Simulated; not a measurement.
# NaBeH3, PBE: a self-consistent calculation at fixed positions

Program: an electronic-structure code (development build), plane waves with its own PAW datasets. The cell is strained, with displaced atoms. It was generated, and needn't be a real material.

## Input

Lengths are in Å, energies in eV and positions fractional. Keys for the starting density, mixing and convergence are left out.

```yaml
crystal:
  lattice:
    - [3.328511, -0.019, -0.004536]
    - [-0.019, 3.298093, 0.007594]
    - [-0.004536, 0.007594, 3.251753]
  atoms:
    - { symbol: Na, position: [0.48085, 0.512928, 0.553607] }
    - { symbol: Be, position: [0.021039, 0.035675, 0.991273] }
    - { symbol: H, position: [0.010944, 0.984862, 0.46794] }
    - { symbol: H, position: [0.499129, 0.009188, 0.984385] }
    - { symbol: H, position: [0.010934, 0.509465, 0.980856] }
kpoints:
  mp_grid: { grid: [5, 6, 6], shift: [0.5, 0.5, 0.5] }
magnetization:
  spin_polarized: false
scf:
  occupations: { method: fermi_dirac, width: 0.0126 }
  lower_state_search: "off"
hamiltonian:
  pseudopotentials: { kind: paw }
  xc: pbe
basis:
  ecutwfc: 420
```

## Result

- Free energy: -1626.8953 eV per cell, -325.3791 eV per atom (its zero depends on the PAW datasets)
- Energy extrapolated to zero smearing: -1626.8953 eV per cell
- Valence electrons: 14
- k-points at the start of the run: 90
- Spin: not polarised

Electrons near each atom are the smooth valence density's integral over a sphere (radii in Å: Na 1.40, Be 1.31, H 0.66). The spheres may overlap, only waves up to 11 Å⁻¹ are summed, and the values aren't ionic charges.

| Atom | Electrons |
|---|---|
| Na 1 | 8.50 |
| Be 2 | 2.21 |
| H 3 | 0.72 |
| H 4 | 0.71 |
| H 5 | 0.72 |

Long-wave Fourier components of the smooth valence density, as its integral over the cell times exp(-iG·r), in electrons:

| h k l | d, Å | Re | Im |
|---|---|---|---|
| 1 0 0 | 3.328 | -5.40 | -1.07 |
| 0 1 0 | 3.298 | -5.44 | 0.46 |
| 0 0 1 | 3.252 | -5.03 | 2.34 |
| 1 -1 0 | 2.356 | 5.37 | 1.08 |
| 1 1 0 | 2.329 | 5.43 | 0.24 |
| 1 0 -1 | 2.329 | 4.86 | 2.67 |
| 1 0 1 | 2.323 | 5.32 | -1.43 |
| 0 1 1 | 2.321 | 4.96 | -2.66 |
| 0 1 -1 | 2.310 | 5.22 | 1.50 |
| 1 -1 -1 | 1.913 | -5.76 | -2.38 |
| 1 -1 1 | 1.903 | -6.43 | 0.53 |
| 1 1 1 | 1.895 | -6.23 | 1.32 |
| 1 1 -1 | 1.892 | -6.08 | -1.63 |
| 2 0 0 | 1.664 | 5.41 | 0.99 |

This state isn't known to be the ground state.
